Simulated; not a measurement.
# Ir4Cm2, PBE +U: a self-consistent calculation at fixed positions

Program: an electronic-structure code (development build), plane waves with its own PAW datasets. The cell matches entry 1524325 of the Crystallography Open Database, at 1.001 times its volume per atom.

## Input

Lengths are in Å, energies in eV and positions fractional. Keys for the starting density, mixing and convergence are left out.

```yaml
crystal:
  lattice:
    - [0.0, 3.78186153, 3.78186153]
    - [3.78186153, 0.0, 3.78186153]
    - [3.78186153, 3.78186153, 0.0]
  atoms:
    - { symbol: Ir, position: [0.625, 0.625, 0.625], spin: 1.0 }
    - { symbol: Ir, position: [0.125, 0.625, 0.625], spin: 1.0 }
    - { symbol: Ir, position: [0.625, 0.625, 0.125], spin: 1.0 }
    - { symbol: Ir, position: [0.625, 0.125, 0.625], spin: 1.0 }
    - { symbol: Cm, position: [0.0, 0.0, 0.0], spin: 7.0 }
    - { symbol: Cm, position: [0.25, 0.25, 0.25], spin: 7.0 }
kpoints:
  mp_grid: { grid: [4, 4, 4], shift: [0.0, 0.0, 0.0] }
magnetization:
  spin_polarized: true
scf:
  occupations: { method: fermi_dirac, width: 0.0131 }
hamiltonian:
  pseudopotentials: { kind: paw }
  xc: pbe
  hubbard:
    projectors: atomic
    sites:
      - { species: Cm, l: f, u: 3.82, j: 0.6 }
      - { species: Ir, l: d, u: 1.6, j: 0.7 }
basis:
  ecutwfc: 420
```

## Result

- Free energy: -80130.8847 eV per cell, -13355.1475 eV per atom (its zero depends on the PAW datasets)
- Energy extrapolated to zero smearing: -80130.8838 eV per cell
- Valence electrons: 104
- k-points at the start of the run: 8
- Spin: collinear
- Total spin moment of the cell: about 13.6 μB

Electrons near each atom are the smooth valence density's integral over a sphere (radii in Å: Ir 1.40, Cm 1.40). The spheres may overlap, only waves up to 11 Å⁻¹ are summed, and the values aren't ionic charges. The spin moments are the program's own, from other spheres that don't overlap.

| Atom | Electrons | Spin moment, μB |
|---|---|---|
| Ir 1 | 16.19 | -0.17 |
| Ir 2 | 16.19 | -0.17 |
| Ir 3 | 16.19 | -0.17 |
| Ir 4 | 16.19 | -0.17 |
| Cm 5 | 15.46 | 6.90 |
| Cm 6 | 15.46 | 6.90 |

Long-wave Fourier components of the smooth valence density, as its integral over the cell times exp(-iG·r), in electrons:

| h k l | d, Å | Re | Im |
|---|---|---|---|
| 0 1 0 | 4.367 | -5.59 | 5.59 |
| 1 0 0 | 4.367 | -5.59 | 5.59 |
| 0 0 1 | 4.367 | -5.59 | 5.59 |
| 1 1 1 | 4.367 | -5.59 | -5.59 |
| 1 -1 0 | 2.674 | 16.6 | 0.00 |
| 0 1 -1 | 2.674 | 16.6 | 0.00 |
| 1 0 -1 | 2.674 | 16.6 | 0.00 |
| 1 2 1 | 2.674 | 16.6 | 0.00 |
| 2 1 1 | 2.674 | 16.6 | 0.00 |
| 1 1 2 | 2.674 | 16.6 | 0.00 |
| 0 2 1 | 2.280 | 16.8 | 16.8 |
| 1 1 -1 | 2.280 | 16.8 | -16.8 |
| 1 2 0 | 2.280 | 16.8 | 16.8 |
| 1 -1 1 | 2.280 | 16.8 | -16.8 |

This state isn't known to be the ground state. An open f shell has many self-consistent states, and a run often ends in a higher one.
